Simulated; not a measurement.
# Al2N2LuFe2O4, r2SCAN +U: a self-consistent calculation at fixed positions

Program: an electronic-structure code (development build), plane waves with its own PAW datasets. The cell is a stack of two films. It was generated, and needn't be a real material.

## Input

Lengths are in Å, energies in eV and positions fractional. Keys for the starting density, mixing and convergence are left out.

```yaml
crystal:
  lattice:
    - [3.240844, -0.114947, -0.06428]
    - [-1.719969, 2.828528, 0.021046]
    - [-0.284133, -0.056627, 14.67259]
  atoms:
    - { symbol: Al, position: [0.942773, 0.727578, 0.096933] }
    - { symbol: Al, position: [0.267753, 0.394995, 0.250281] }
    - { symbol: "N", position: [0.947776, 0.746455, 0.215697] }
    - { symbol: "N", position: [0.268208, 0.383692, 0.058303] }
    - { symbol: Lu, position: [0.737275, 0.296382, 0.954734] }
    - { symbol: Fe, position: [0.057474, 0.959083, 0.724762], spin: 4.0 }
    - { symbol: Fe, position: [0.730591, 0.295001, 0.538002], spin: -4.0 }
    - { symbol: O, position: [0.04653, 0.946109, 0.557802] }
    - { symbol: O, position: [0.727495, 0.282337, 0.706671] }
    - { symbol: O, position: [0.058239, 0.959164, 0.877945] }
    - { symbol: O, position: [0.72153, 0.295653, 0.391831] }
kpoints:
  mp_grid: { grid: [7, 6, 2], shift: [0.0, 0.5, 0.0] }
magnetization:
  spin_polarized: true
scf:
  occupations: { method: fermi_dirac }
hamiltonian:
  pseudopotentials: { kind: paw }
  xc: r2scan
  hubbard:
    projectors: all-electron-ortho-atomic
    sites: [{ species: Fe, l: d, u: 3.56, j: 0.59 }]
total_charge: 1
basis:
  ecutwfc: 500
```

## Result

- Free energy: -27852.6788 eV per cell, -2532.0617 eV per atom (its zero depends on the PAW datasets)
- Energy extrapolated to zero smearing: -27852.6486 eV per cell
- Valence electrons: 96
- k-points at the start of the run: 42
- Spin: collinear
- Total spin moment of the cell: about -1.2 μB

Electrons near each atom are the smooth valence density's integral over a sphere (radii in Å: Al 1.40, N 1.02, Lu 1.40, Fe 1.40, O 0.95). The spheres may overlap, only waves up to 11 Å⁻¹ are summed, and the values aren't ionic charges. The spin moments are the program's own, from other spheres that don't overlap.

| Atom | Electrons | Spin moment, μB |
|---|---|---|
| Al 1 | 3.73 | -0.01 |
| Al 2 | 2.55 | 0.00 |
| N 3 | 5.20 | -0.01 |
| N 4 | 5.14 | 0.00 |
| Lu 5 | 23.43 | -0.01 |
| Fe 6 | 15.79 | 3.63 |
| Fe 7 | 15.75 | -3.78 |
| O 8 | 5.83 | -0.26 |
| O 9 | 5.83 | 0.24 |
| O 10 | 5.74 | 0.03 |
| O 11 | 5.33 | -0.89 |

Long-wave Fourier components of the smooth valence density, as its integral over the cell times exp(-iG·r), in electrons:

| h k l | d, Å | Re | Im |
|---|---|---|---|
| 0 0 1 | 14.664 | 6.18 | 23.3 |
| 0 0 2 | 7.332 | 17.0 | -1.53 |
| 0 0 3 | 4.888 | 9.08 | 12.6 |
| 0 0 4 | 3.666 | 21.6 | 15.2 |
| 0 0 5 | 2.933 | -9.84 | 32.9 |
| 1 -1 0 | 2.882 | -13.6 | -26.7 |
| 1 -1 -1 | 2.845 | -10.1 | 0.99 |
| 1 -1 1 | 2.812 | 8.65 | 4.73 |
| 0 1 0 | 2.766 | 6.01 | -27.7 |
| 0 1 -1 | 2.723 | -12.1 | -16.4 |
| 0 1 1 | 2.713 | 1.54 | 10.4 |
| 1 -1 -2 | 2.710 | -24.3 | 9.09 |
| 1 0 0 | 2.708 | 17.0 | 26.0 |
| 1 0 -1 | 2.681 | 2.35 | -11.0 |

This state isn't known to be the ground state.
